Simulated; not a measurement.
# HoBi, a composed functional +U: a self-consistent calculation at fixed positions

Program: an electronic-structure code (development build), plane waves with its own PAW datasets. The cell matches entry 9008643 of the Crystallography Open Database, at 0.986 times its volume per atom.

## Input

Lengths are in Å, energies in eV and positions fractional. Keys for the starting density, mixing and convergence are left out.

```yaml
crystal:
  lattice:
    - [0.0, 3.0991641, 3.0991641]
    - [3.0991641, 0.0, 3.0991641]
    - [3.0991641, 3.0991641, 0.0]
  atoms:
    - { symbol: Ho, position: [0.0, 0.0, 0.0] }
    - { symbol: Bi, position: [0.5, 0.5, 0.5] }
kpoints:
  mp_grid: { grid: [5, 5, 5], shift: [0.0, 0.0, 0.0] }
magnetization:
  spin_polarized: false
scf:
  occupations: { method: tetrahedron }
hamiltonian:
  pseudopotentials: { kind: paw }
  xc: { exchange: r2scan, correlation: pbesol }
  hubbard:
    projectors: all-electron-ortho-atomic
    sites: [{ species: Ho, l: f, u_eff: 5.87 }]
basis:
  ecutwfc: 500
```

## Result

- Free energy: -23765.7336 eV per cell, -11882.8668 eV per atom (its zero depends on the PAW datasets)
- Valence electrons: 36
- k-points at the start of the run: 63 (the crystal's symmetry wasn't imposed)
- Spin: not polarised

Electrons near each atom are the smooth valence density's integral over a sphere (radii in Å: Ho 1.40, Bi 1.40). The spheres may overlap, only waves up to 11 Å⁻¹ are summed, and the values aren't ionic charges.

| Atom | Electrons |
|---|---|
| Ho 1 | 18.76 |
| Bi 2 | 13.18 |

Eigenvalues of the Hubbard occupation matrices (for one spin):

- Ho 1 4f: 0.03 0.07 1.00 1.00 1.00 1.00 1.00

Long-wave Fourier components of the smooth valence density, as its integral over the cell times exp(-iG·r), in electrons:

| h k l | d, Å | Re | Im |
|---|---|---|---|
| 0 1 0 | 3.579 | 5.44 | 0.00 |
| 1 0 0 | 3.579 | 5.44 | 0.00 |
| 0 0 1 | 3.579 | 5.44 | 0.00 |
| 1 1 1 | 3.579 | 5.44 | 0.00 |
| 0 1 1 | 3.099 | 21.9 | 0.00 |
| 1 0 1 | 3.099 | 21.9 | 0.00 |
| 1 1 0 | 3.099 | 21.9 | 0.00 |
| 1 -1 0 | 2.191 | 15.4 | 0.00 |
| 0 1 -1 | 2.191 | 15.4 | 0.00 |
| 1 0 -1 | 2.191 | 15.4 | 0.00 |
| 1 2 1 | 2.191 | 15.4 | 0.00 |
| 2 1 1 | 2.191 | 15.4 | 0.00 |
| 1 1 2 | 2.191 | 15.4 | 0.00 |
| 0 2 1 | 1.869 | 4.83 | 0.00 |

This state isn't known to be the ground state.
